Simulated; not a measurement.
# Se6Er3, r2SCAN: a self-consistent calculation at fixed positions

Program: an electronic-structure code (development build), plane waves with its own PAW datasets. The cell is a crystal's, with a point defect. It was generated, and needn't be a real material. It carries a charge of +1 e.

## Input

Lengths are in Å, energies in eV and positions fractional. Keys for the starting density, mixing and convergence are left out.

```yaml
crystal:
  lattice:
    - [6.514139, 3.703522, -0.137307]
    - [-2.213075, 3.775741, -0.025239]
    - [-0.09964, -0.109351, 7.684552]
  atoms:
    - { symbol: Se, position: [0.158061, 0.485993, 0.60825] }
    - { symbol: Se, position: [0.669654, 0.982642, 0.626407] }
    - { symbol: Se, position: [0.335834, 0.984465, 0.383145] }
    - { symbol: Se, position: [0.820678, 0.51808, 0.374177] }
    - { symbol: Er, position: [0.178032, 0.504963, 0.291489] }
    - { symbol: Er, position: [0.672314, 0.993409, 0.293981] }
    - { symbol: Er, position: [0.839072, 0.496768, 0.712016] }
    - { symbol: Se, position: [0.00519, 0.007074, 0.99875] }
    - { symbol: Se, position: [0.498648, 0.505112, 0.002141] }
kpoints:
  mp_grid: { grid: [3, 4, 3], shift: [0.5, 0.0, 0.0] }
magnetization:
  spin_polarized: false
scf:
  occupations: { method: fermi_dirac }
  lower_state_search: standard
hamiltonian:
  pseudopotentials: { kind: paw }
  xc: r2scan
total_charge: 1
basis:
  ecutwfc: 500
```

## Result

- Free energy: -69174.4935 eV per cell, -7686.0548 eV per atom (its zero depends on the PAW datasets)
- Energy extrapolated to zero smearing: -69173.9822 eV per cell
- Valence electrons: 161
- k-points at the start of the run: 19
- Spin: not polarised

Electrons near each atom are the smooth valence density's integral over a sphere (radii in Å: Se 1.40, Er 1.40). The spheres may overlap, only waves up to 11 Å⁻¹ are summed, and the values aren't ionic charges.

| Atom | Electrons |
|---|---|
| Se 1 | 15.03 |
| Se 2 | 15.18 |
| Se 3 | 15.15 |
| Se 4 | 15.35 |
| Er 5 | 20.13 |
| Er 6 | 20.16 |
| Er 7 | 20.10 |
| Se 8 | 14.72 |
| Se 9 | 14.64 |

Long-wave Fourier components of the smooth valence density, as the integral over the cell of the density times exp(-iG·r), in electrons:

| h k l | d, Å | Re | Im |
|---|---|---|---|
| 0 0 1 | 7.680 | -29.2 | -19.9 |
| 1 0 0 | 7.489 | 9.70 | 17.3 |
| 1 0 -1 | 5.463 | 14.0 | -15.1 |
| 1 0 1 | 5.266 | -18.2 | 6.91 |
| 0 1 0 | 4.376 | -17.4 | 3.84 |
| 0 0 2 | 3.840 | -14.6 | 9.52 |
| 0 1 -1 | 3.822 | 1.22 | 11.7 |
| 1 -1 0 | 3.801 | -21.2 | 17.0 |
| 0 1 1 | 3.783 | 7.28 | -16.4 |
| 1 1 0 | 3.756 | -25.4 | 11.9 |
| 2 0 0 | 3.744 | -27.1 | -13.5 |
| 1 0 -2 | 3.469 | -12.4 | -9.83 |
| 1 -1 -1 | 3.418 | 33.6 | -10.4 |
| 2 0 -1 | 3.416 | 58.1 | -8.56 |

This state isn't known to be the ground state. Spin polarisation was switched off, and a magnetic state may lie much lower.
